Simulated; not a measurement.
# Si2B6C4, r2SCAN: a self-consistent calculation at fixed positions

Program: an electronic-structure code (development build), plane waves with its own PAW datasets. The cell is a slab in vacuum. It was generated, and needn't be a real material.

## Input

Lengths are in Å, energies in eV and positions fractional. Keys for the starting density, mixing and convergence are left out.

```yaml
crystal:
  lattice:
    - [15.078325, 0.0, 0.0]
    - [0.036278, 2.675872, 0.0]
    - [0.0, 0.0, 12.674777]
  atoms:
    - { symbol: Si, position: [0.256862, 0.056563, 0.022276] }
    - { symbol: Si, position: [0.74918, 0.096087, 0.03399] }
    - { symbol: B, position: [0.373835, 0.642468, 0.092097] }
    - { symbol: B, position: [0.869255, 0.114755, 0.152985] }
    - { symbol: B, position: [0.130339, 0.631056, 0.099163] }
    - { symbol: B, position: [0.634692, 0.088585, 0.152494] }
    - { symbol: B, position: [0.998492, 0.123343, 0.036438] }
    - { symbol: B, position: [0.507157, 0.059225, 0.031841] }
    - { symbol: C, position: [0.072287, 0.064002, 0.153811] }
    - { symbol: C, position: [0.570953, 0.602644, 0.088423] }
    - { symbol: C, position: [0.432045, 0.106533, 0.152531] }
    - { symbol: C, position: [0.935536, 0.594339, 0.086898] }
kpoints:
  mp_grid: { grid: [2, 7, 1], shift: [0.5, 0.5, 0.0] }
magnetization:
  spin_polarized: false
scf:
  occupations: { method: cold, width: 0.0639 }
  lower_state_search: "off"
hamiltonian:
  pseudopotentials: { kind: paw }
  xc: r2scan
basis:
  ecutwfc: 500
```

## Result

- Free energy: -3197.8796 eV per cell, -266.4900 eV per atom (its zero depends on the PAW datasets)
- Energy extrapolated to zero smearing: -3197.8752 eV per cell
- Valence electrons: 42
- k-points at the start of the run: 7
- Spin: not polarised

Electrons near each atom are the smooth valence density's integral over a sphere (radii in Å: Si 1.40, B 1.15, C 1.06). The spheres may overlap, only waves up to 11 Å⁻¹ are summed, and the values aren't ionic charges.

| Atom | Electrons |
|---|---|
| Si 1 | 3.02 |
| Si 2 | 2.95 |
| B 3 | 2.68 |
| B 4 | 2.39 |
| B 5 | 2.72 |
| B 6 | 2.47 |
| B 7 | 2.73 |
| B 8 | 2.64 |
| C 9 | 3.62 |
| C 10 | 3.69 |
| C 11 | 3.52 |
| C 12 | 3.70 |

Long-wave Fourier components of the smooth valence density, as its integral over the cell times exp(-iG·r), in electrons:

| h k l | d, Å | Re | Im |
|---|---|---|---|
| 1 0 0 | 15.077 | -0.16 | 0.15 |
| 0 0 1 | 12.675 | 31.7 | -20.9 |
| 1 0 1 | 9.702 | 0.15 | -0.15 |
| 1 0 -1 | 9.702 | -0.60 | 0.12 |
| 2 0 0 | 7.538 | 7.51 | -0.25 |
| 2 0 1 | 6.479 | 4.69 | -5.74 |
| 2 0 -1 | 6.479 | 5.33 | 5.56 |
| 0 0 2 | 6.337 | 10.6 | -26.0 |
| 1 0 2 | 5.842 | 0.07 | -0.27 |
| 1 0 -2 | 5.842 | -0.68 | -0.02 |
| 3 0 0 | 5.026 | 0.46 | -0.17 |
| 2 0 2 | 4.851 | -0.44 | -6.90 |
| 2 0 -2 | 4.851 | 0.27 | 7.38 |
| 3 0 1 | 4.672 | -1.18 | 1.11 |

This state isn't known to be the ground state.
